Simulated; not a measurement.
# MnKCs2F6, r2SCAN: a self-consistent calculation at fixed positions

Program: an electronic-structure code (development build), plane waves with its own PAW datasets. The cell is strained, with displaced atoms. It was generated, and needn't be a real material.

## Input

Lengths are in Å, energies in eV and positions fractional. Keys for the starting density, mixing and convergence are left out.

```yaml
crystal:
  lattice:
    - [0.180157, 4.662409, 4.518979]
    - [4.629766, 0.049806, 4.649331]
    - [4.552475, 4.71547, 0.127097]
  atoms:
    - { symbol: Mn, position: [0.990539, 0.977543, 0.010525] }
    - { symbol: K, position: [0.511352, 0.537957, 0.493315] }
    - { symbol: Cs, position: [0.208954, 0.282284, 0.248001] }
    - { symbol: Cs, position: [0.699478, 0.76302, 0.754194] }
    - { symbol: F, position: [0.213393, 0.203651, 0.815732] }
    - { symbol: F, position: [0.7721, 0.785865, 0.242794] }
    - { symbol: F, position: [0.818257, 0.172909, 0.245218] }
    - { symbol: F, position: [0.208543, 0.801159, 0.793724] }
    - { symbol: F, position: [0.192894, 0.827211, 0.191081] }
    - { symbol: F, position: [0.838778, 0.189851, 0.7617] }
kpoints:
  mp_grid: { grid: [4, 4, 4], shift: [0.5, 0.0, 0.5] }
magnetization:
  spin_polarized: false
scf:
  occupations: { method: methfessel_paxton, width: 0.0132 }
  lower_state_search: "off"
hamiltonian:
  pseudopotentials: { kind: paw }
  xc: r2scan
basis:
  ecutwfc: 500
```

## Result

- Free energy: -21685.7088 eV per cell, -2168.5709 eV per atom (its zero depends on the PAW datasets)
- Energy extrapolated to zero smearing: -21685.7088 eV per cell
- Valence electrons: 84
- k-points at the start of the run: 32
- Spin: not polarised

Electrons near each atom are the smooth valence density's integral over a sphere (radii in Å: Mn 1.40, K 1.40, Cs 1.40, F 0.96). The spheres may overlap, only waves up to 11 Å⁻¹ are summed, and the values aren't ionic charges.

| Atom | Electrons |
|---|---|
| Mn 1 | 15.84 |
| K 2 | 7.88 |
| Cs 3 | 6.69 |
| Cs 4 | 6.69 |
| F 5 | 6.71 |
| F 6 | 6.77 |
| F 7 | 6.73 |
| F 8 | 6.79 |
| F 9 | 6.77 |
| F 10 | 6.74 |

Long-wave Fourier components of the smooth valence density, as its integral over the cell times exp(-iG·r), in electrons:

| h k l | d, Å | Re | Im |
|---|---|---|---|
| 1 1 1 | 5.405 | 15.6 | 2.94 |
| 0 1 0 | 5.328 | 19.1 | 3.68 |
| 0 0 1 | 5.201 | 13.7 | -1.48 |
| 1 0 0 | 5.122 | 18.0 | 0.31 |
| 1 0 1 | 4.663 | 23.8 | -8.21 |
| 1 1 0 | 4.515 | 21.7 | -4.03 |
| 0 1 1 | 4.495 | 22.5 | 0.87 |
| 1 2 1 | 3.280 | 13.7 | 0.75 |
| 1 1 2 | 3.273 | 13.4 | -1.71 |
| 0 1 -1 | 3.246 | 14.4 | 1.66 |
| 2 1 1 | 3.241 | 13.7 | 2.26 |
| 1 -1 0 | 3.200 | 17.8 | 4.71 |
| 1 0 -1 | 3.098 | 12.2 | -2.87 |
| 2 1 2 | 2.826 | -1.78 | 1.60 |

This state isn't known to be the ground state.
